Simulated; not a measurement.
# Ba2TbNbO6, PBE: a self-consistent calculation at fixed positions

Program: an electronic-structure code (development build), plane waves with its own PAW datasets. The cell is a known structure type with other elements put in, then strained and with its atoms displaced. It was generated, and needn't be a real material.

## Input

Lengths are in Å, energies in eV and positions fractional. Keys for the starting density, mixing and convergence are left out.

```yaml
crystal:
  lattice:
    - [1.790281, 3.097141, 4.976125]
    - [1.75775, -2.994687, 4.924553]
    - [3.610618, -0.023101, -4.972508]
  atoms:
    - { symbol: Ba, position: [0.224152, 0.263237, 0.750709] }
    - { symbol: Ba, position: [0.759441, 0.737739, 0.249695] }
    - { symbol: Tb, position: [0.027507, 0.031242, 0.032034] }
    - { symbol: Nb, position: [0.522054, 0.489489, 0.506158] }
    - { symbol: O, position: [0.294962, 0.305578, 0.371692] }
    - { symbol: O, position: [0.721817, 0.711523, 0.626765] }
    - { symbol: O, position: [0.288399, 0.725035, 0.726334] }
    - { symbol: O, position: [0.218184, 0.756545, 0.275492] }
    - { symbol: O, position: [0.743035, 0.215834, 0.261412] }
    - { symbol: O, position: [0.735147, 0.322272, 0.756972] }
kpoints:
  mp_grid: { grid: [4, 4, 4], shift: [0.0, 0.5, 0.5] }
magnetization:
  spin_polarized: false
scf:
  occupations: { method: fermi_dirac }
  lower_state_search: "off"
hamiltonian:
  pseudopotentials: { kind: paw }
  xc: pbe
basis:
  ecutwfc: 420
```

## Result

- Free energy: -29807.3434 eV per cell, -2980.7343 eV per atom (its zero depends on the PAW datasets)
- Energy extrapolated to zero smearing: -29806.8948 eV per cell
- Valence electrons: 88
- k-points at the start of the run: 32
- Spin: not polarised

Electrons near each atom are the smooth valence density's integral over a sphere (radii in Å: Ba 1.40, Tb 1.40, Nb 1.40, O 0.95). The spheres may overlap, only waves up to 11 Å⁻¹ are summed, and the values aren't ionic charges.

| Atom | Electrons |
|---|---|
| Ba 1 | 7.34 |
| Ba 2 | 7.38 |
| Tb 3 | 16.86 |
| Nb 4 | 12.58 |
| O 5 | 5.77 |
| O 6 | 5.71 |
| O 7 | 5.67 |
| O 8 | 5.63 |
| O 9 | 5.67 |
| O 10 | 5.77 |

Long-wave Fourier components of the smooth valence density, as its integral over the cell times exp(-iG·r), in electrons:

| h k l | d, Å | Re | Im |
|---|---|---|---|
| 0 0 1 | 5.076 | -4.36 | -2.76 |
| 1 0 0 | 5.031 | 3.37 | -0.84 |
| 1 1 -1 | 4.957 | 1.03 | -2.65 |
| 0 1 0 | 4.944 | -0.82 | -2.67 |
| 1 1 0 | 4.344 | 22.8 | -5.58 |
| 1 0 -1 | 4.343 | 21.3 | 2.45 |
| 0 1 -1 | 4.308 | 21.8 | 3.56 |
| 1 0 1 | 3.107 | 20.1 | -5.99 |
| 0 1 1 | 3.078 | 20.0 | -9.41 |
| 1 1 -2 | 3.071 | 13.5 | -0.75 |
| 2 1 -1 | 3.064 | 15.8 | -1.22 |
| 1 -1 0 | 3.046 | 17.3 | -1.68 |
| 1 2 -1 | 3.013 | 16.2 | 1.83 |
| 1 1 1 | 2.645 | 13.4 | -6.06 |

This state isn't known to be the ground state.
